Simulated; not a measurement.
# Na2O2C2N2, r2SCAN: a self-consistent calculation at fixed positions

Program: an electronic-structure code (development build), plane waves with its own PAW datasets. The cell is disordered. It was generated, and needn't be a real material.

## Input

Lengths are in Å, energies in eV and positions fractional. Keys for the starting density, mixing and convergence are left out.

```yaml
crystal:
  lattice:
    - [5.135868, -0.266917, -0.217518]
    - [-1.531152, 4.75294, -0.681974]
    - [-0.464671, -0.948641, 4.905698]
  atoms:
    - { symbol: Na, position: [0.148672, 0.68859, 0.58956] }
    - { symbol: Na, position: [0.476493, 0.327087, 0.22832] }
    - { symbol: O, position: [0.675489, 0.039261, 0.869881] }
    - { symbol: O, position: [0.039476, 0.149302, 0.788439] }
    - { symbol: C, position: [0.937739, 0.034361, 0.185149] }
    - { symbol: C, position: [0.553527, 0.699542, 0.972677] }
    - { symbol: "N", position: [0.220778, 0.74851, 0.118604] }
    - { symbol: "N", position: [0.741002, 0.240998, 0.625154] }
kpoints:
  mp_grid: { grid: [4, 4, 4], shift: [0.5, 0.0, 0.0] }
magnetization:
  spin_polarized: false
scf:
  occupations: { method: fermi_dirac }
  lower_state_search: "off"
hamiltonian:
  pseudopotentials: { kind: paw }
  xc: r2scan
basis:
  ecutwfc: 500
```

## Result

- Free energy: -5365.3261 eV per cell, -670.6658 eV per atom (its zero depends on the PAW datasets)
- Energy extrapolated to zero smearing: -5365.2237 eV per cell
- Valence electrons: 48
- k-points at the start of the run: 32
- Spin: not polarised

Electrons near each atom are the smooth valence density's integral over a sphere (radii in Å: Na 1.40, O 0.95, C 1.06, N 1.02). The spheres may overlap, only waves up to 11 Å⁻¹ are summed, and the values aren't ionic charges.

| Atom | Electrons |
|---|---|
| Na 1 | 8.27 |
| Na 2 | 8.27 |
| O 3 | 5.42 |
| O 4 | 5.31 |
| C 5 | 3.02 |
| C 6 | 3.15 |
| N 7 | 4.30 |
| N 8 | 4.26 |

Long-wave Fourier components of the smooth valence density, as its integral over the cell times exp(-iG·r), in electrons:

| h k l | d, Å | Re | Im |
|---|---|---|---|
| 1 0 0 | 4.680 | 0.23 | -1.90 |
| 0 0 1 | 4.665 | 3.89 | 3.27 |
| 0 1 0 | 4.430 | 3.84 | -2.86 |
| 1 -1 0 | 4.153 | -6.13 | 2.35 |
| 0 1 -1 | 3.982 | 6.54 | -6.11 |
| 1 0 -1 | 3.806 | -1.42 | -5.84 |
| 1 -1 1 | 3.285 | -2.19 | -2.27 |
| 1 0 1 | 2.960 | -8.86 | 11.6 |
| 1 -1 -1 | 2.947 | 15.4 | 12.4 |
| 1 1 -1 | 2.830 | -6.75 | -2.49 |
| 0 1 1 | 2.766 | 3.00 | 3.62 |
| 1 1 0 | 2.719 | 13.6 | 10.9 |
| 2 -1 0 | 2.529 | -8.28 | 6.73 |
| 0 1 -2 | 2.446 | -7.06 | 6.06 |

This state isn't known to be the ground state.
